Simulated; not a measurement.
# NSiC, PBE: a self-consistent calculation at fixed positions

Program: an electronic-structure code (development build), plane waves with its own PAW datasets. The cell is a known structure type with other elements put in, then strained and with its atoms displaced. It was generated, and needn't be a real material.

## Input

Lengths are in Å, energies in eV and positions fractional. Keys for the starting density, mixing and convergence are left out.

```yaml
crystal:
  lattice:
    - [-0.030678, 2.126123, 2.114662]
    - [2.146232, -0.060118, 2.144101]
    - [2.14514, 2.15447, -0.059025]
  atoms:
    - { symbol: "N", position: [0.24698, 0.277173, 0.251044] }
    - { symbol: Si, position: [0.009548, 0.956087, 0.032632] }
    - { symbol: C, position: [0.727224, 0.754397, 0.775128] }
kpoints:
  mp_grid: { grid: [7, 7, 7], shift: [0.5, 0.0, 0.5] }
magnetization:
  spin_polarized: false
scf:
  occupations: { method: methfessel_paxton, width: 0.0687 }
  lower_state_search: "off"
hamiltonian:
  pseudopotentials: { kind: paw }
  xc: pbe
basis:
  ecutwfc: 420
```

## Result

- Free energy: -1264.0545 eV per cell, -421.3515 eV per atom (its zero depends on the PAW datasets)
- Energy extrapolated to zero smearing: -1264.0544 eV per cell
- Valence electrons: 13
- k-points at the start of the run: 172
- Spin: not polarised

Electrons near each atom are the smooth valence density's integral over a sphere (radii in Å: N 1.02, Si 1.40, C 1.06). The spheres may overlap, only waves up to 11 Å⁻¹ are summed, and the values aren't ionic charges.

| Atom | Electrons |
|---|---|
| N 1 | 5.19 |
| Si 2 | 6.43 |
| C 3 | 4.32 |

Long-wave Fourier components of the smooth valence density, as its integral over the cell times exp(-iG·r), in electrons:

| h k l | d, Å | Re | Im |
|---|---|---|---|
| 0 1 0 | 2.532 | 0.21 | -0.61 |
| 0 0 1 | 2.531 | 0.92 | -1.04 |
| 1 0 0 | 2.487 | 0.37 | -0.96 |
| 1 1 1 | 2.440 | 0.88 | 0.87 |
| 1 0 1 | 2.169 | -3.74 | -0.12 |
| 0 1 1 | 2.161 | -3.67 | 0.80 |
| 1 1 0 | 2.157 | -3.71 | 0.28 |
| 0 1 -1 | 1.562 | 1.72 | -0.20 |
| 1 -1 0 | 1.542 | 1.52 | 0.39 |
| 1 0 -1 | 1.538 | 1.54 | 0.18 |
| 1 1 2 | 1.519 | 1.47 | -0.27 |
| 1 2 1 | 1.516 | 1.41 | -0.47 |
| 2 1 1 | 1.499 | 1.31 | -0.10 |
| 1 -1 1 | 1.325 | -0.10 | -0.30 |

This state isn't known to be the ground state.
